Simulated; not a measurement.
# IrCd2Na3O6, r2SCAN: a self-consistent calculation at fixed positions

Program: an electronic-structure code (development build), plane waves with its own PAW datasets. The cell is strained, with displaced atoms. It was generated, and needn't be a real material.

## Input

Lengths are in Å, energies in eV and positions fractional. Keys for the starting density, mixing and convergence are left out.

```yaml
crystal:
  lattice:
    - [2.812116, 4.851587, 0.010245]
    - [2.844444, -4.8703, -0.003053]
    - [1.932091, -0.013684, -5.33485]
  atoms:
    - { symbol: Ir, position: [0.001722, 0.00816, 0.999562] }
    - { symbol: Cd, position: [0.660469, 0.323595, 0.984142] }
    - { symbol: Cd, position: [0.339086, 0.666619, 0.980108] }
    - { symbol: Na, position: [0.490142, 0.487822, 0.491679] }
    - { symbol: Na, position: [0.832456, 0.179915, 0.495371] }
    - { symbol: Na, position: [0.171839, 0.834343, 0.499394] }
    - { symbol: O, position: [0.649726, 0.944985, 0.21817] }
    - { symbol: O, position: [0.069902, 0.369751, 0.77568] }
    - { symbol: O, position: [0.371411, 0.083516, 0.779203] }
    - { symbol: O, position: [0.903338, 0.629072, 0.228381] }
    - { symbol: O, position: [0.784151, 0.773444, 0.78256] }
    - { symbol: O, position: [0.225688, 0.209946, 0.201478] }
kpoints:
  mp_grid: { grid: [4, 4, 4], shift: [0.5, 0.0, 0.5] }
magnetization:
  spin_polarized: false
scf:
  occupations: { method: fermi_dirac }
  lower_state_search: "off"
hamiltonian:
  pseudopotentials: { kind: paw }
  xc: r2scan
basis:
  ecutwfc: 500
```

## Result

- Free energy: -36362.7763 eV per cell, -3030.2314 eV per atom (its zero depends on the PAW datasets)
- Energy extrapolated to zero smearing: -36362.6563 eV per cell
- Valence electrons: 120
- k-points at the start of the run: 32
- Spin: not polarised

Electrons near each atom are the smooth valence density's integral over a sphere (radii in Å: Ir 1.40, Cd 1.40, Na 1.40, O 0.95). The spheres may overlap, only waves up to 11 Å⁻¹ are summed, and the values aren't ionic charges.

| Atom | Electrons |
|---|---|
| Ir 1 | 16.42 |
| Cd 2 | 18.86 |
| Cd 3 | 18.70 |
| Na 4 | 8.52 |
| Na 5 | 8.45 |
| Na 6 | 8.46 |
| O 7 | 5.68 |
| O 8 | 5.69 |
| O 9 | 5.70 |
| O 10 | 5.64 |
| O 11 | 5.66 |
| O 12 | 5.71 |

Long-wave Fourier components of the smooth valence density, as its integral over the cell times exp(-iG·r), in electrons:

| h k l | d, Å | Re | Im |
|---|---|---|---|
| 0 0 1 | 5.337 | 31.0 | 3.38 |
| 1 -1 0 | 4.861 | 1.61 | -0.58 |
| 0 1 0 | 4.678 | 1.41 | -2.83 |
| 1 0 0 | 4.657 | -0.33 | 0.51 |
| 0 1 1 | 4.196 | 0.63 | -3.16 |
| 1 0 1 | 4.173 | -0.11 | -1.26 |
| 1 -1 -1 | 3.599 | -0.61 | 3.38 |
| 1 -1 1 | 3.589 | -1.62 | -1.10 |
| 0 1 -1 | 3.089 | -2.74 | 1.11 |
| 1 0 -1 | 3.086 | -7.10 | 1.32 |
| 1 1 1 | 2.789 | 13.3 | 1.85 |
| 1 -2 0 | 2.774 | 13.8 | -1.55 |
| 2 -1 0 | 2.761 | 14.0 | -0.52 |
| 0 1 2 | 2.691 | -7.18 | -5.30 |

This state isn't known to be the ground state.
